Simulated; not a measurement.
# Zr2Ba2O6, r2SCAN: a self-consistent calculation at fixed positions

Program: an electronic-structure code (development build), plane waves with its own PAW datasets. The cell is strained, with displaced atoms. It was generated, and needn't be a real material.

## Input

Lengths are in Å, energies in eV and positions fractional. Keys for the starting density, mixing and convergence are left out.

```yaml
crystal:
  lattice:
    - [4.259318, 0.015145, -4.29563]
    - [0.025405, 4.27884, 0.010259]
    - [4.276177, 0.035664, 4.312488]
  atoms:
    - { symbol: Zr, position: [0.000598, 0.959761, 0.98635] }
    - { symbol: Zr, position: [0.501114, 0.033907, 0.488429] }
    - { symbol: Ba, position: [0.970764, 0.538333, 0.476147] }
    - { symbol: Ba, position: [0.497292, 0.528307, 0.002116] }
    - { symbol: O, position: [0.24993, 0.035134, 0.250709] }
    - { symbol: O, position: [0.762643, 0.029904, 0.729101] }
    - { symbol: O, position: [0.972598, 0.487685, 0.972173] }
    - { symbol: O, position: [0.475846, 0.470486, 0.488833] }
    - { symbol: O, position: [0.25064, 0.037355, 0.737086] }
    - { symbol: O, position: [0.747658, 0.015658, 0.247377] }
kpoints:
  mp_grid: { grid: [3, 4, 3], shift: [0.0, 0.5, 0.5] }
magnetization:
  spin_polarized: false
scf:
  occupations: { method: fermi_dirac, width: 0.0484 }
  lower_state_search: "off"
hamiltonian:
  pseudopotentials: { kind: paw }
  xc: r2scan
basis:
  ecutwfc: 500
```

## Result

- Free energy: -23749.4882 eV per cell, -2374.9488 eV per atom (its zero depends on the PAW datasets)
- Energy extrapolated to zero smearing: -23749.4882 eV per cell
- Valence electrons: 80
- k-points at the start of the run: 18
- Spin: not polarised

Electrons near each atom are the smooth valence density's integral over a sphere (radii in Å: Zr 1.40, Ba 1.40, O 0.95). The spheres may overlap, only waves up to 11 Å⁻¹ are summed, and the values aren't ionic charges.

| Atom | Electrons |
|---|---|
| Zr 1 | 10.13 |
| Zr 2 | 10.52 |
| Ba 3 | 7.34 |
| Ba 4 | 7.33 |
| O 5 | 5.71 |
| O 6 | 5.72 |
| O 7 | 5.72 |
| O 8 | 5.78 |
| O 9 | 5.69 |
| O 10 | 5.73 |

Long-wave Fourier components of the smooth valence density, as its integral over the cell times exp(-iG·r), in electrons:

| h k l | d, Å | Re | Im |
|---|---|---|---|
| 0 0 1 | 6.073 | -1.21 | -0.51 |
| 1 0 0 | 6.049 | 0.21 | 1.32 |
| 1 0 -1 | 4.304 | 15.3 | -1.93 |
| 0 1 0 | 4.279 | 15.1 | -2.80 |
| 1 0 1 | 4.268 | 15.3 | 2.68 |
| 0 1 1 | 3.517 | -0.76 | 3.79 |
| 1 1 0 | 3.502 | -0.82 | 3.22 |
| 1 -1 0 | 3.485 | 1.36 | -4.55 |
| 0 1 -1 | 3.478 | -1.59 | 3.52 |
| 1 -1 -1 | 3.042 | 8.96 | 1.12 |
| 1 1 1 | 3.040 | 9.96 | -2.34 |
| 0 0 2 | 3.036 | 9.12 | 2.99 |
| 1 1 -1 | 3.027 | 9.00 | -4.43 |
| 2 0 0 | 3.025 | 8.80 | 4.81 |

This state isn't known to be the ground state.
